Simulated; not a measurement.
# Y3Ag3Mg3, a composed functional: a self-consistent calculation at fixed positions

Program: an electronic-structure code (development build), plane waves with its own PAW datasets. The cell is strained, with displaced atoms. It was generated, and needn't be a real material.

## Input

Lengths are in Å, energies in eV and positions fractional. Keys for the starting density, mixing and convergence are left out.

```yaml
crystal:
  lattice:
    - [3.785874, 6.652777, 0.017211]
    - [-4.019902, 6.787893, -0.112002]
    - [0.069793, -0.029561, 4.19151]
  atoms:
    - { symbol: "Y", position: [0.597408, 0.394343, 0.494427] }
    - { symbol: "Y", position: [0.410336, 0.993626, 0.50777] }
    - { symbol: "Y", position: [0.004593, 0.596378, 0.498338] }
    - { symbol: Ag, position: [0.332792, 0.332882, 0.988467] }
    - { symbol: Ag, position: [0.672579, 0.665789, 0.998726] }
    - { symbol: Ag, position: [0.002887, 0.997523, 0.521168] }
    - { symbol: Mg, position: [0.251219, 0.747719, 0.01188] }
    - { symbol: Mg, position: [0.754121, 0.999141, 0.999166] }
    - { symbol: Mg, position: [0.004574, 0.249901, 0.002967] }
kpoints:
  mp_grid: { grid: [3, 3, 4], shift: [0.5, 0.0, 0.5] }
magnetization:
  spin_polarized: false
scf:
  occupations: { method: fermi_dirac }
  lower_state_search: "off"
hamiltonian:
  pseudopotentials: { kind: paw }
  xc: { exchange: r2scan, correlation: pbe }
basis:
  ecutwfc: 500
```

## Result

- Free energy: -40169.3978 eV per cell, -4463.2664 eV per atom (its zero depends on the PAW datasets)
- Energy extrapolated to zero smearing: -40169.2653 eV per cell
- Valence electrons: 120
- k-points at the start of the run: 18
- Spin: not polarised

Electrons near each atom are the smooth valence density's integral over a sphere (radii in Å: Y 1.40, Ag 1.40, Mg 1.40). The spheres may overlap, only waves up to 11 Å⁻¹ are summed, and the values aren't ionic charges.

| Atom | Electrons |
|---|---|
| Y 1 | 8.69 |
| Y 2 | 8.69 |
| Y 3 | 8.70 |
| Ag 4 | 18.14 |
| Ag 5 | 18.13 |
| Ag 6 | 18.17 |
| Mg 7 | 8.92 |
| Mg 8 | 8.94 |
| Mg 9 | 8.92 |

Long-wave Fourier components of the smooth valence density, as its integral over the cell times exp(-iG·r), in electrons:

| h k l | d, Å | Re | Im |
|---|---|---|---|
| 0 1 0 | 6.848 | 3.35 | 0.18 |
| 1 1 0 | 6.717 | 2.71 | 0.95 |
| 1 0 0 | 6.646 | 3.81 | -0.19 |
| 0 0 1 | 4.189 | 18.5 | 2.58 |
| 1 2 0 | 3.942 | 28.3 | 1.18 |
| 1 -1 0 | 3.900 | 27.5 | 1.51 |
| 2 1 0 | 3.827 | 27.5 | -2.93 |
| 0 1 -1 | 3.632 | -18.1 | -2.10 |
| 1 0 1 | 3.579 | -15.3 | 1.29 |
| 1 1 -1 | 3.576 | -16.4 | -0.57 |
| 1 1 1 | 3.534 | -17.8 | 0.10 |
| 0 1 1 | 3.518 | -15.7 | 1.69 |
| 1 0 -1 | 3.510 | -16.1 | -0.78 |
| 0 2 0 | 3.424 | 1.91 | 0.85 |

This state isn't known to be the ground state.
